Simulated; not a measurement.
# Nd4Sn2Zn9, a composed functional: a self-consistent calculation at fixed positions

Program: an electronic-structure code (development build), plane waves with its own PAW datasets. The cell is a crystal's, with a point defect. It was generated, and needn't be a real material.

## Input

Lengths are in Å, energies in eV and positions fractional. Keys for the starting density, mixing and convergence are left out.

```yaml
crystal:
  lattice:
    - [4.375712, -0.014454, 0.014805]
    - [2.214672, -8.032178, -0.079288]
    - [-0.030166, -0.095208, -8.675922]
  atoms:
    - { symbol: Nd, position: [0.783441, 0.408117, 0.755264] }
    - { symbol: Nd, position: [0.210545, 0.593056, 0.234613] }
    - { symbol: Nd, position: [0.016927, 0.994988, 0.012243] }
    - { symbol: Nd, position: [0.997529, 0.005748, 0.505661] }
    - { symbol: Sn, position: [0.421234, 0.115543, 0.769037] }
    - { symbol: Sn, position: [0.572092, 0.883934, 0.257464] }
    - { symbol: Zn, position: [0.203403, 0.629512, 0.895208] }
    - { symbol: Zn, position: [0.863333, 0.345114, 0.11286] }
    - { symbol: Zn, position: [0.210858, 0.60773, 0.606355] }
    - { symbol: Zn, position: [0.317968, 0.327775, 0.966739] }
    - { symbol: Zn, position: [0.688099, 0.661809, 0.474304] }
    - { symbol: Zn, position: [0.646571, 0.708911, 0.027659] }
    - { symbol: Zn, position: [0.366642, 0.310032, 0.515771] }
    - { symbol: Zn, position: [0.574697, 0.782324, 0.761376] }
    - { symbol: Zn, position: [0.386092, 0.195246, 0.255671] }
kpoints:
  mp_grid: { grid: [4, 3, 2], shift: [0.0, 0.0, 0.5] }
magnetization:
  spin_polarized: false
scf:
  occupations: { method: methfessel_paxton, width: 0.0659 }
  lower_state_search: "off"
hamiltonian:
  pseudopotentials: { kind: paw }
  xc: { exchange: { pbe: 0.24, rpbe: 0.76 }, correlation: lda }
basis:
  ecutwfc: 420
```

## Result

- Free energy: -72006.7227 eV per cell, -4800.4482 eV per atom (its zero depends on the PAW datasets)
- Energy extrapolated to zero smearing: -72006.7145 eV per cell
- Valence electrons: 192
- k-points at the start of the run: 12
- Spin: not polarised

Electrons near each atom are the smooth valence density's integral over a sphere (radii in Å: Nd 1.40, Sn 1.40, Zn 1.40). The spheres may overlap, only waves up to 11 Å⁻¹ are summed, and the values aren't ionic charges.

| Atom | Electrons |
|---|---|
| Nd 1 | 11.69 |
| Nd 2 | 11.67 |
| Nd 3 | 11.62 |
| Nd 4 | 11.54 |
| Sn 5 | 12.61 |
| Sn 6 | 12.69 |
| Zn 7 | 11.60 |
| Zn 8 | 11.38 |
| Zn 9 | 11.53 |
| Zn 10 | 11.68 |
| Zn 11 | 11.47 |
| Zn 12 | 11.68 |
| Zn 13 | 11.38 |
| Zn 14 | 11.41 |
| Zn 15 | 11.43 |

Long-wave Fourier components of the smooth valence density, as its integral over the cell times exp(-iG·r), in electrons:

| h k l | d, Å | Re | Im |
|---|---|---|---|
| 0 0 1 | 8.674 | 11.5 | 5.74 |
| 0 1 0 | 8.023 | -12.1 | 6.50 |
| 0 1 1 | 5.955 | -3.57 | -11.0 |
| 0 1 -1 | 5.827 | -1.33 | 4.85 |
| 0 0 2 | 4.337 | 3.44 | -5.64 |
| 1 1 0 | 4.229 | -20.9 | 4.80 |
| 1 0 0 | 4.214 | -21.0 | -14.1 |
| 0 2 0 | 4.012 | -16.6 | -11.4 |
| 0 1 2 | 3.851 | -12.3 | 7.75 |
| 1 0 -1 | 3.809 | 1.63 | 3.57 |
| 1 1 -1 | 3.803 | -1.29 | -14.6 |
| 1 1 1 | 3.800 | 1.95 | -2.11 |
| 0 1 -2 | 3.781 | -2.69 | -4.71 |
| 1 0 1 | 3.772 | 7.87 | -1.47 |

A later search on this cell and these settings reached a state 1.0 meV per atom lower, so the state above isn't the ground state.
